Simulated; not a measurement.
# O7Sc2Si2, a composed functional: a self-consistent calculation at fixed positions

Program: an electronic-structure code (development build), plane waves with its own PAW datasets. The cell is a slab in vacuum. It was generated, and needn't be a real material.

## Input

Lengths are in Å, energies in eV and positions fractional. Keys for the starting density, mixing and convergence are left out.

```yaml
crystal:
  lattice:
    - [4.625132, 0.0, 0.0]
    - [0.81566, -5.484859, 0.0]
    - [0.0, 0.0, 13.09949]
  atoms:
    - { symbol: O, position: [0.852261, 0.979213, 0.143116] }
    - { symbol: O, position: [0.361541, 0.386699, 0.353746] }
    - { symbol: O, position: [0.318687, 0.719401, 0.198266] }
    - { symbol: O, position: [0.804892, 0.384825, 0.020315] }
    - { symbol: O, position: [0.649346, 0.748864, 0.349733] }
    - { symbol: O, position: [0.31246, 0.297653, 0.134584] }
    - { symbol: O, position: [0.832408, 0.428694, 0.219555] }
    - { symbol: Sc, position: [0.038274, 0.600423, 0.102192] }
    - { symbol: Sc, position: [0.149547, 0.085712, 0.248304] }
    - { symbol: Si, position: [0.627646, 0.182223, 0.065112] }
    - { symbol: Si, position: [0.529854, 0.560711, 0.281389] }
kpoints:
  mp_grid: { grid: [4, 4, 1], shift: [0.5, 0.5, 0.0] }
magnetization:
  spin_polarized: false
scf:
  occupations: { method: fermi_dirac }
  lower_state_search: "off"
hamiltonian:
  pseudopotentials: { kind: paw }
  xc: { exchange: { rpbe: 0.7, pbe: 0.3 }, correlation: pbe }
basis:
  ecutwfc: 420
```

## Result

- Free energy: -9542.4553 eV per cell, -867.4959 eV per atom (its zero depends on the PAW datasets)
- Energy extrapolated to zero smearing: -9542.3334 eV per cell
- Valence electrons: 72
- k-points at the start of the run: 8
- Spin: not polarised

Electrons near each atom are the smooth valence density's integral over a sphere (radii in Å: O 0.95, Sc 1.40, Si 1.40). The spheres may overlap, only waves up to 11 Å⁻¹ are summed, and the values aren't ionic charges.

| Atom | Electrons |
|---|---|
| O 1 | 5.75 |
| O 2 | 5.67 |
| O 3 | 5.89 |
| O 4 | 5.81 |
| O 5 | 5.72 |
| O 6 | 5.80 |
| O 7 | 5.80 |
| Sc 8 | 10.05 |
| Sc 9 | 9.49 |
| Si 10 | 5.27 |
| Si 11 | 7.48 |

Long-wave Fourier components of the smooth valence density, as the integral over the cell of the density times exp(-iG·r), in electrons:

| h k l | d, Å | Re | Im |
|---|---|---|---|
| 0 0 1 | 13.100 | 20.4 | -52.7 |
| 0 0 2 | 6.550 | -16.9 | -17.5 |
| 0 1 0 | 5.485 | -11.8 | -4.02 |
| 0 1 1 | 5.059 | -5.24 | 0.65 |
| 0 1 -1 | 5.059 | -3.87 | -10.2 |
| 1 0 0 | 4.575 | 5.86 | -1.97 |
| 0 0 3 | 4.367 | -3.17 | -3.32 |
| 1 0 1 | 4.319 | 5.55 | 0.09 |
| 1 0 -1 | 4.319 | 17.7 | 6.57 |
| 0 1 2 | 4.205 | -6.58 | -1.85 |
| 0 1 -2 | 4.205 | -3.03 | -2.85 |
| 1 1 0 | 3.799 | -1.49 | -2.48 |
| 1 0 2 | 3.751 | -1.27 | -4.47 |
| 1 0 -2 | 3.751 | 2.72 | 23.6 |

This state isn't known to be the ground state.
